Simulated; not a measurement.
# Pt6Sn6Hf6H4O8S2, PBEsol: a self-consistent calculation at fixed positions

Program: an electronic-structure code (development build), plane waves with its own PAW datasets. The cell is a stack of two films. It was generated, and needn't be a real material.

## Input

Lengths are in Å, energies in eV and positions fractional. Keys for the starting density, mixing and convergence are left out.

```yaml
crystal:
  lattice:
    - [4.632914, -0.003022, -0.000354]
    - [2.18419, 4.07967, -0.003063]
    - [-0.002294, -0.021331, 30.065838]
  atoms:
    - { symbol: Pt, position: [0.759772, 0.353233, 0.013506] }
    - { symbol: Pt, position: [0.106939, 0.690175, 0.126718] }
    - { symbol: Pt, position: [0.435807, 0.028832, 0.23785] }
    - { symbol: Pt, position: [0.76623, 0.363702, 0.350291] }
    - { symbol: Pt, position: [0.109749, 0.694689, 0.461797] }
    - { symbol: Pt, position: [0.428334, 0.02814, 0.574555] }
    - { symbol: Sn, position: [0.436496, 0.021804, 0.069989] }
    - { symbol: Sn, position: [0.764301, 0.353843, 0.181251] }
    - { symbol: Sn, position: [0.100119, 0.684674, 0.294912] }
    - { symbol: Sn, position: [0.421884, 0.032818, 0.406003] }
    - { symbol: Sn, position: [0.765782, 0.352509, 0.519469] }
    - { symbol: Sn, position: [0.094769, 0.699738, 0.63163] }
    - { symbol: Hf, position: [0.759687, 0.363766, 0.098824] }
    - { symbol: Hf, position: [0.085869, 0.689878, 0.210936] }
    - { symbol: Hf, position: [0.444288, 0.021386, 0.321703] }
    - { symbol: Hf, position: [0.769562, 0.354122, 0.434009] }
    - { symbol: Hf, position: [0.097244, 0.685546, 0.546553] }
    - { symbol: Hf, position: [0.425049, 0.030521, 0.660391] }
    - { symbol: H, position: [0.457665, 0.294311, 0.784857] }
    - { symbol: H, position: [0.08849, 0.932126, 0.723031] }
    - { symbol: H, position: [0.613049, 0.801182, 0.873636] }
    - { symbol: H, position: [0.968333, 0.160867, 0.935402] }
    - { symbol: O, position: [0.741532, 0.389702, 0.777782] }
    - { symbol: O, position: [0.003605, 0.638982, 0.731104] }
    - { symbol: O, position: [0.325066, 0.705135, 0.881848] }
    - { symbol: O, position: [0.058415, 0.44695, 0.927628] }
    - { symbol: S, position: [0.998739, 0.374844, 0.752902] }
    - { symbol: S, position: [0.045622, 0.731391, 0.903868] }
    - { symbol: O, position: [0.256641, 0.265206, 0.792321] }
    - { symbol: O, position: [0.117892, 0.121653, 0.715445] }
    - { symbol: O, position: [0.775366, 0.84755, 0.865603] }
    - { symbol: O, position: [0.92376, 0.985974, 0.944488] }
kpoints:
  mp_grid: { grid: [5, 5, 1], shift: [0.0, 0.0, 0.0] }
magnetization:
  spin_polarized: false
scf:
  occupations: { method: fermi_dirac }
  lower_state_search: "off"
hamiltonian:
  pseudopotentials: { kind: paw }
  xc: pbesol
basis:
  ecutwfc: 420
```

## Result

- Free energy: -209900.7142 eV per cell, -6559.3973 eV per atom (its zero depends on the PAW datasets)
- Energy extrapolated to zero smearing: -209900.5175 eV per cell
- Valence electrons: 412
- k-points at the start of the run: 13
- Spin: not polarised

Electrons near each atom are the smooth valence density's integral over a sphere (radii in Å: Pt 1.40, Sn 1.40, Hf 1.40, H 0.66, O 0.95, S 1.32). The spheres may overlap, only waves up to 11 Å⁻¹ are summed, and the values aren't ionic charges.

| Atom | Electrons |
|---|---|
| Pt 1 | 16.79 |
| Pt 2 | 17.04 |
| Pt 3 | 17.05 |
| Pt 4 | 17.05 |
| Pt 5 | 17.03 |
| Pt 6 | 17.02 |
| Sn 7 | 12.24 |
| Sn 8 | 12.55 |
| Sn 9 | 12.55 |
| Sn 10 | 12.53 |
| Sn 11 | 12.52 |
| Sn 12 | 12.60 |
| Hf 13 | 24.30 |
| Hf 14 | 24.31 |
| Hf 15 | 24.32 |
| Hf 16 | 24.30 |
| Hf 17 | 24.28 |
| Hf 18 | 24.13 |
| H 19 | 0.91 |
| H 20 | 1.02 |
| H 21 | 1.23 |
| H 22 | 1.07 |
| O 23 | 6.04 |
| O 24 | 6.04 |
| O 25 | 6.00 |
| O 26 | 5.90 |
| S 27 | 10.44 |
| S 28 | 9.51 |
| O 29 | 5.94 |
| O 30 | 6.13 |
| O 31 | 6.02 |
| O 32 | 5.95 |

Long-wave Fourier components of the smooth valence density, as its integral over the cell times exp(-iG·r), in electrons:

| h k l | d, Å | Re | Im |
|---|---|---|---|
| 0 0 1 | 30.066 | -52.0 | -66.1 |
| 0 0 2 | 15.033 | 4.77 | -36.2 |
| 0 0 3 | 10.022 | -4.55 | -1.68 |
| 0 0 4 | 7.516 | -16.6 | -2.94 |
| 0 0 5 | 6.013 | -18.1 | -0.92 |
| 0 0 6 | 5.011 | -22.0 | -6.12 |
| 0 0 7 | 4.295 | -14.1 | -1.07 |
| 1 0 0 | 4.086 | 22.5 | -2.72 |
| 0 1 0 | 4.081 | -5.05 | -0.97 |
| 1 0 1 | 4.049 | 32.6 | 34.3 |
| 1 0 -1 | 4.048 | -10.3 | 21.8 |
| 0 1 -1 | 4.045 | -14.2 | -25.0 |
| 0 1 1 | 4.043 | -22.4 | 1.13 |
| 1 1 0 | 3.971 | -5.78 | 4.57 |

This state isn't known to be the ground state.
